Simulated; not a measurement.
# LiAsPNi2, PBE: a self-consistent calculation at fixed positions

Program: an electronic-structure code (development build), plane waves with its own PAW datasets. The cell is a crystal's, with a point defect. It was generated, and needn't be a real material.

## Input

Lengths are in Å, energies in eV and positions fractional. Keys for the starting density, mixing and convergence are left out.

```yaml
crystal:
  lattice:
    - [-0.004316, 3.767764, 0.081028]
    - [3.904496, -0.004316, 0.090352]
    - [1.839646, 1.782678, -4.790762]
  atoms:
    - { symbol: Li, position: [0.024665, 0.015562, 0.996096] }
    - { symbol: As, position: [0.415975, 0.414296, 0.208754] }
    - { symbol: P, position: [0.64693, 0.626843, 0.758798] }
    - { symbol: Ni, position: [0.711816, 0.238989, 0.511859] }
    - { symbol: Ni, position: [0.266123, 0.754532, 0.495627] }
kpoints:
  mp_grid: { grid: [5, 5, 4], shift: [0.0, 0.0, 0.0] }
magnetization:
  spin_polarized: false
scf:
  occupations: { method: fermi_dirac }
  lower_state_search: "off"
hamiltonian:
  pseudopotentials: { kind: paw }
  xc: pbe
basis:
  ecutwfc: 420
```

## Result

- Free energy: -17497.9789 eV per cell, -3499.5958 eV per atom (its zero depends on the PAW datasets)
- Energy extrapolated to zero smearing: -17497.9213 eV per cell
- Valence electrons: 59
- k-points at the start of the run: 51
- Spin: not polarised

Electrons near each atom are the smooth valence density's integral over a sphere (radii in Å: Li 1.40, As 1.40, P 1.39, Ni 1.38). The spheres may overlap, only waves up to 11 Å⁻¹ are summed, and the values aren't ionic charges.

| Atom | Electrons |
|---|---|
| Li 1 | 2.60 |
| As 2 | 14.53 |
| P 3 | 4.98 |
| Ni 4 | 17.97 |
| Ni 5 | 17.94 |

Long-wave Fourier components of the smooth valence density, as its integral over the cell times exp(-iG·r), in electrons:

| h k l | d, Å | Re | Im |
|---|---|---|---|
| 0 0 1 | 4.869 | -26.3 | -8.00 |
| 0 1 0 | 3.680 | -7.97 | -4.16 |
| 0 1 1 | 3.566 | -7.68 | 6.02 |
| 1 0 0 | 3.562 | -14.0 | -4.34 |
| 1 0 1 | 3.463 | -4.20 | 6.33 |
| 1 -1 0 | 2.714 | -13.2 | -1.64 |
| 1 1 1 | 2.704 | -13.3 | -4.65 |
| 0 1 -1 | 2.554 | 2.42 | -8.06 |
| 1 0 -1 | 2.511 | 10.2 | -7.60 |
| 0 1 2 | 2.441 | 5.15 | 6.67 |
| 0 0 2 | 2.435 | 17.1 | -5.21 |
| 1 1 0 | 2.429 | 29.1 | 8.29 |
| 1 0 2 | 2.409 | 4.63 | 6.35 |
| 1 -1 1 | 2.373 | 27.5 | -6.73 |

This state isn't known to be the ground state.
